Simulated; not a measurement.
# GeSO2NCH2Cl3, PBE: a self-consistent calculation at fixed positions

Program: an electronic-structure code (development build), plane waves with its own PAW datasets. The system is an isolated atom, molecule or cluster in a periodic box.

## Input

Lengths are in Å, energies in eV and positions fractional. Keys for the starting density, mixing and convergence are left out.

```yaml
crystal:
  lattice:
    - [13.816429, 0.0, 0.0]
    - [0.0, 11.915139, 0.0]
    - [0.0, 0.0, 11.738237]
  atoms:
    - { symbol: Ge, position: [0.631728992, 0.471035618, 0.473156893] }
    - { symbol: S, position: [0.579362333, 0.589797749, 0.606878839] }
    - { symbol: O, position: [0.468242435, 0.538705985, 0.620093656] }
    - { symbol: "N", position: [0.407212496, 0.607578966, 0.559015427] }
    - { symbol: C, position: [0.309400111, 0.590094535, 0.610316196] }
    - { symbol: O, position: [0.26505027, 0.506988998, 0.587786322] }
    - { symbol: H, position: [0.74241465, 0.465866865, 0.477540465] }
    - { symbol: Cl, position: [0.574294303, 0.298688058, 0.518123068] }
    - { symbol: Cl, position: [0.588355934, 0.52437728, 0.30318946] }
    - { symbol: H, position: [0.403129013, 0.575825344, 0.479864466] }
    - { symbol: Cl, position: [0.25758535, 0.701311942, 0.69681054] }
kpoints:
  mp_grid: { grid: [1, 1, 1], shift: [0.0, 0.0, 0.0] }
magnetization:
  spin_polarized: false
scf:
  occupations: { method: fermi_dirac, width: 0.0143 }
  lower_state_search: "off"
hamiltonian:
  pseudopotentials: { kind: paw }
  xc: pbe
basis:
  ecutwfc: 420
```

## Result

- Free energy: -10235.0458 eV per cell, -930.4587 eV per atom (its zero depends on the PAW datasets)
- Energy extrapolated to zero smearing: -10235.0458 eV per cell
- Valence electrons: 64
- k-points at the start of the run: 1
- Spin: not polarised

Electrons near each atom are the smooth valence density's integral over a sphere (radii in Å: Ge 1.40, S 1.32, O 0.95, N 1.02, C 1.06, H 0.66, Cl 1.28). The spheres may overlap, only waves up to 11 Å⁻¹ are summed, and the values aren't ionic charges.

| Atom | Electrons |
|---|---|
| Ge 1 | 13.31 |
| S 2 | 5.74 |
| O 3 | 5.91 |
| N 4 | 5.57 |
| C 5 | 5.05 |
| O 6 | 5.94 |
| H 7 | 0.68 |
| Cl 8 | 6.15 |
| Cl 9 | 6.20 |
| H 10 | 0.99 |
| Cl 11 | 6.25 |

Long-wave Fourier components of the smooth valence density, as its integral over the cell times exp(-iG·r), in electrons:

| h k l | d, Å | Re | Im |
|---|---|---|---|
| 1 0 0 | 13.816 | -39.1 | -0.32 |
| 0 1 0 | 11.915 | -49.0 | 8.44 |
| 0 0 1 | 11.738 | -47.4 | 13.1 |
| 1 1 0 | 9.023 | 44.2 | -4.08 |
| 1 -1 0 | 9.023 | 17.8 | -1.21 |
| 1 0 1 | 8.946 | 46.3 | -6.58 |
| 1 0 -1 | 8.946 | 14.2 | 0.56 |
| 0 1 1 | 8.362 | 27.5 | -8.44 |
| 0 1 -1 | 8.362 | 46.8 | 4.89 |
| 1 1 1 | 7.154 | -40.5 | 11.5 |
| 1 1 -1 | 7.154 | -23.7 | -6.76 |
| 1 -1 1 | 7.154 | -28.8 | -1.95 |
| 1 -1 -1 | 7.154 | -0.55 | 8.53 |
| 2 0 0 | 6.908 | 0.38 | -16.3 |

This state isn't known to be the ground state.
